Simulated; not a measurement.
# N2H3, revPBE0: a self-consistent calculation at fixed positions

Program: an electronic-structure code (development build), plane waves with its own PAW datasets. The system is an isolated atom, molecule or cluster in a periodic box.

## Input

Lengths are in Å, energies in eV and positions fractional. Keys for the starting density, mixing and convergence are left out.

```yaml
crystal:
  lattice:
    - [10.29855, 0.0, 0.0]
    - [0.0, 8.861989, 0.0]
    - [0.0, 0.0, 9.43557]
  atoms:
    - { symbol: "N", position: [0.443432651, 0.535620907, 0.582042232], spin: 1.0 }
    - { symbol: "N", position: [0.554250093, 0.460082185, 0.522369805], spin: 0.0 }
    - { symbol: H, position: [0.37280167, 0.539917815, 0.501393013], spin: 0.0 }
    - { symbol: H, position: [0.62719833, 0.494139376, 0.580852863], spin: 0.0 }
    - { symbol: H, position: [0.5571107, 0.495852433, 0.417957768], spin: 0.0 }
kpoints:
  mp_grid: { grid: [1, 1, 1], shift: [0, 0, 0] }
magnetization:
  spin_polarized: true
scf:
  occupations: { method: fermi_dirac, width: 0.0224 }
hamiltonian:
  pseudopotentials: { kind: paw }
  xc: revpbe0
basis:
  ecutwfc: 420
```

## Result

- Free energy: -816.0615 eV per cell, -163.2123 eV per atom (its zero depends on the PAW datasets)
- Valence electrons: 13
- k-points at the start of the run: 1
- Spin: collinear
- Total spin moment of the cell: about 1.0 μB

Electrons near each atom are the smooth valence density's integral over a sphere (radii in Å: N 1.02, H 0.66). The spheres may overlap, only waves up to 11 Å⁻¹ are summed, and the values aren't ionic charges. The spin moments are the program's own, from other spheres that don't overlap.

| Atom | Electrons | Spin moment, μB |
|---|---|---|
| N 1 | 5.04 | 0.23 |
| N 2 | 5.48 | 0.05 |
| H 3 | 0.92 | -0.01 |
| H 4 | 1.04 | 0.00 |
| H 5 | 0.93 | 0.01 |

Long-wave Fourier components of the smooth valence density, as its integral over the cell times exp(-iG·r), in electrons:

| h k l | d, Å | Re | Im |
|---|---|---|---|
| 1 0 0 | 10.299 | -11.4 | 0.17 |
| 0 0 1 | 9.436 | -11.5 | 3.25 |
| 0 1 0 | 8.862 | -12.0 | -0.01 |
| 1 0 1 | 6.957 | 10.6 | -3.16 |
| 1 0 -1 | 6.957 | 9.49 | 2.53 |
| 1 1 0 | 6.717 | 11.4 | -0.12 |
| 1 -1 0 | 6.717 | 9.50 | -0.21 |
| 0 1 1 | 6.460 | 10.2 | -2.83 |
| 0 1 -1 | 6.460 | 11.0 | 3.13 |
| 1 1 1 | 5.472 | -10.2 | 2.98 |
| 1 1 -1 | 5.472 | -9.96 | -2.74 |
| 1 -1 1 | 5.472 | -9.25 | 2.82 |
| 1 -1 -1 | 5.472 | -7.53 | -1.89 |
| 2 0 0 | 5.149 | 7.43 | -0.33 |

This state isn't known to be the ground state.
